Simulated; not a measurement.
# Bi2Gd2Br2, r2SCAN +U with spin-orbit coupling: a self-consistent calculation at fixed positions

Program: an electronic-structure code (development build), plane waves with its own PAW datasets. The cell is a known structure type with other elements put in, at an estimated volume. It was generated, and needn't be a real material.

## Input

Lengths are in Å, energies in eV and positions fractional. Keys for the starting density, mixing and convergence are left out.

```yaml
crystal:
  lattice:
    - [4.396572, 0.0, 0.0]
    - [0.0, 4.396572, 0.0]
    - [0.0, 0.0, 9.302452]
  atoms:
    - { symbol: Bi, position: [0.0, 0.0, 0.0] }
    - { symbol: Bi, position: [0.5, 0.5, 0.0] }
    - { symbol: Gd, position: [0.0, 0.5, 0.28294] }
    - { symbol: Gd, position: [0.5, 0.0, 0.71706] }
    - { symbol: Br, position: [0.0, 0.5, 0.6271] }
    - { symbol: Br, position: [0.5, 0.0, 0.3729] }
kpoints:
  mp_grid: { grid: [4, 4, 2], shift: [0.5, 0.5, 0.5] }
magnetization:
  noncollinear: true
  spin_orbit: true
scf:
  occupations: { method: fermi_dirac }
hamiltonian:
  pseudopotentials: { kind: paw_fr }
  xc: r2scan
  hubbard:
    projectors: all-electron-ortho-atomic
    sites: [{ species: Gd, l: f, u: 2.51, j: 0.34 }]
basis:
  ecutwfc: 500
```

## Result

- Free energy: -48982.3483 eV per cell, -8163.7247 eV per atom (its zero depends on the PAW datasets)
- Energy extrapolated to zero smearing: -48982.3175 eV per cell
- Valence electrons: 80
- k-points at the start of the run: 16 (the crystal's symmetry wasn't imposed)
- Spin: spinor wavefunctions, with every site's spin moment under 0.01 μB

Electrons near each atom are the smooth valence density's integral over a sphere (radii in Å: Bi 1.40, Gd 1.40, Br 1.40). The spheres may overlap, only waves up to 11 Å⁻¹ are summed, and the values aren't ionic charges.

| Atom | Electrons |
|---|---|
| Bi 1 | 13.02 |
| Bi 2 | 13.02 |
| Gd 3 | 15.84 |
| Gd 4 | 15.84 |
| Br 5 | 6.14 |
| Br 6 | 6.14 |

Eigenvalues of the Hubbard occupation matrices (spin and orbital together):

- Gd 3 4f: 0.00 0.00 0.00 0.00 0.00 0.00 0.97 0.97 0.99 0.99 0.99 0.99 0.99 0.99
- Gd 4 4f: 0.00 0.00 0.00 0.00 0.00 0.00 0.97 0.97 0.99 0.99 0.99 0.99 0.99 0.99

Long-wave Fourier components of the smooth valence density, as its integral over the cell times exp(-iG·r), in electrons:

| h k l | d, Å | Re | Im |
|---|---|---|---|
| 0 0 1 | 9.303 | 12.1 | 0.00 |
| 0 0 2 | 4.651 | -3.26 | 0.00 |
| 0 1 0 | 4.397 | 0.00 | 0.02 |
| 0 1 1 | 3.975 | 0.00 | 19.0 |
| 0 1 -1 | 3.975 | 0.00 | -19.1 |
| 1 0 1 | 3.975 | 0.00 | -19.0 |
| 1 0 -1 | 3.975 | 0.00 | 19.0 |
| 0 1 2 | 3.195 | 0.00 | -2.54 |
| 0 1 -2 | 3.195 | 0.00 | 2.51 |
| 1 0 2 | 3.195 | 0.00 | 2.53 |
| 1 0 -2 | 3.195 | 0.00 | -2.53 |
| 1 1 0 | 3.109 | -11.5 | 0.00 |
| 1 -1 0 | 3.109 | -11.5 | 0.00 |
| 0 0 3 | 3.101 | 33.2 | 0.00 |

A later search on this cell and these settings reached a lower state, so the state above isn't the ground state.
